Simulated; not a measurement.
# O16K8As8, r2SCAN: a self-consistent calculation at fixed positions

Program: an electronic-structure code (development build), plane waves with its own PAW datasets. The cell is a slab in vacuum. It was generated, and needn't be a real material.

## Input

Lengths are in Å, energies in eV and positions fractional. Keys for the starting density, mixing and convergence are left out.

```yaml
crystal:
  lattice:
    - [7.230725, 0.0, 0.0]
    - [-0.134431, 9.095923, 0.0]
    - [0.0, 0.0, 24.38457193]
  atoms:
    - { symbol: O, position: [0.253434, 0.773038, 0.46555982] }
    - { symbol: O, position: [0.265295, 0.441355, 0.64327995] }
    - { symbol: O, position: [0.712245, 0.861008, 0.35855922] }
    - { symbol: O, position: [0.689456, 0.539601, 0.53185241] }
    - { symbol: O, position: [0.262641, 0.198583, 0.44904722] }
    - { symbol: O, position: [0.260854, 0.867033, 0.6222723] }
    - { symbol: O, position: [0.70167, 0.451268, 0.38154709] }
    - { symbol: O, position: [0.685369, 0.106154, 0.55278507] }
    - { symbol: K, position: [0.365114, 0.362873, 0.35259861] }
    - { symbol: K, position: [0.338907, 0.024157, 0.52921029] }
    - { symbol: K, position: [0.624545, 0.294675, 0.47317176] }
    - { symbol: K, position: [0.592658, 0.983606, 0.64836742] }
    - { symbol: K, position: [0.350039, 0.985585, 0.38972942] }
    - { symbol: K, position: [0.345987, 0.646991, 0.56282584] }
    - { symbol: K, position: [0.617114, 0.677417, 0.44441524] }
    - { symbol: K, position: [0.581481, 0.33203, 0.61705616] }
    - { symbol: O, position: [0.253128, 0.661593, 0.37056231] }
    - { symbol: O, position: [0.256522, 0.321475, 0.54846203] }
    - { symbol: O, position: [0.730978, 0.153989, 0.37384708] }
    - { symbol: O, position: [0.71607, 0.823024, 0.54357891] }
    - { symbol: O, position: [0.724496, 0.005572, 0.46506098] }
    - { symbol: O, position: [0.710468, 0.648819, 0.63235366] }
    - { symbol: O, position: [0.265847, 0.494412, 0.45998383] }
    - { symbol: O, position: [0.2427, 0.147484, 0.63481896] }
    - { symbol: As, position: [0.130743, 0.650673, 0.43423618] }
    - { symbol: As, position: [0.101596, 0.327746, 0.61470439] }
    - { symbol: As, position: [0.859213, 0.992291, 0.39614621] }
    - { symbol: As, position: [0.83134, 0.674698, 0.56833783] }
    - { symbol: As, position: [0.121087, 0.32553, 0.48115868] }
    - { symbol: As, position: [0.107112, 0.980469, 0.65141894] }
    - { symbol: As, position: [0.841013, 0.336542, 0.34858106] }
    - { symbol: As, position: [0.830828, 0.991506, 0.52425355] }
kpoints:
  mp_grid: { grid: [3, 2, 1], shift: [0.0, 0.0, 0.0] }
magnetization:
  spin_polarized: false
scf:
  occupations: { method: fermi_dirac }
  lower_state_search: "off"
hamiltonian:
  pseudopotentials: { kind: paw }
  xc: r2scan
efield:
  axis: 3
  dipole_correction: true
basis:
  ecutwfc: 500
```

## Result

- Free energy: -60354.8974 eV per cell, -1886.0905 eV per atom (its zero depends on the PAW datasets)
- Energy extrapolated to zero smearing: -60354.7235 eV per cell
- Valence electrons: 288
- k-points at the start of the run: 4
- Spin: not polarised

Electrons near each atom are the smooth valence density's integral over a sphere (radii in Å: O 0.95, K 1.40, As 1.40). The spheres may overlap, only waves up to 11 Å⁻¹ are summed, and the values aren't ionic charges.

| Atom | Electrons |
|---|---|
| O 1 | 5.88 |
| O 2 | 5.70 |
| O 3 | 5.57 |
| O 4 | 5.67 |
| O 5 | 5.75 |
| O 6 | 5.72 |
| O 7 | 5.72 |
| O 8 | 5.86 |
| K 9 | 7.82 |
| K 10 | 7.88 |
| K 11 | 7.88 |
| K 12 | 7.83 |
| K 13 | 7.84 |
| K 14 | 7.86 |
| K 15 | 7.88 |
| K 16 | 7.84 |
| O 17 | 5.62 |
| O 18 | 5.67 |
| O 19 | 5.71 |
| O 20 | 5.91 |
| O 21 | 5.90 |
| O 22 | 5.60 |
| O 23 | 5.73 |
| O 24 | 5.68 |
| As 25 | 15.74 |
| As 26 | 14.68 |
| As 27 | 14.66 |
| As 28 | 15.36 |
| As 29 | 14.82 |
| As 30 | 14.79 |
| As 31 | 14.68 |
| As 32 | 16.20 |

Long-wave Fourier components of the smooth valence density, as its integral over the cell times exp(-iG·r), in electrons:

| h k l | d, Å | Re | Im |
|---|---|---|---|
| 0 0 1 | 24.385 | -234 | 3.35 |
| 0 0 2 | 12.192 | 107 | -3.49 |
| 0 1 0 | 9.096 | 9.41 | -13.3 |
| 0 1 1 | 8.522 | -10.4 | 17.2 |
| 0 1 -1 | 8.522 | -1.60 | -3.77 |
| 0 0 3 | 8.128 | 12.3 | 0.07 |
| 0 1 2 | 7.291 | 2.41 | -2.47 |
| 0 1 -2 | 7.291 | -4.82 | 16.2 |
| 1 0 0 | 7.230 | 13.0 | 1.81 |
| 1 0 1 | 6.932 | 8.94 | -0.58 |
| 1 0 -1 | 6.932 | -28.6 | -3.38 |
| 1 0 2 | 6.219 | -15.4 | 1.71 |
| 1 0 -2 | 6.219 | 21.1 | 2.89 |
| 0 0 4 | 6.096 | -62.0 | 4.13 |

This state isn't known to be the ground state.
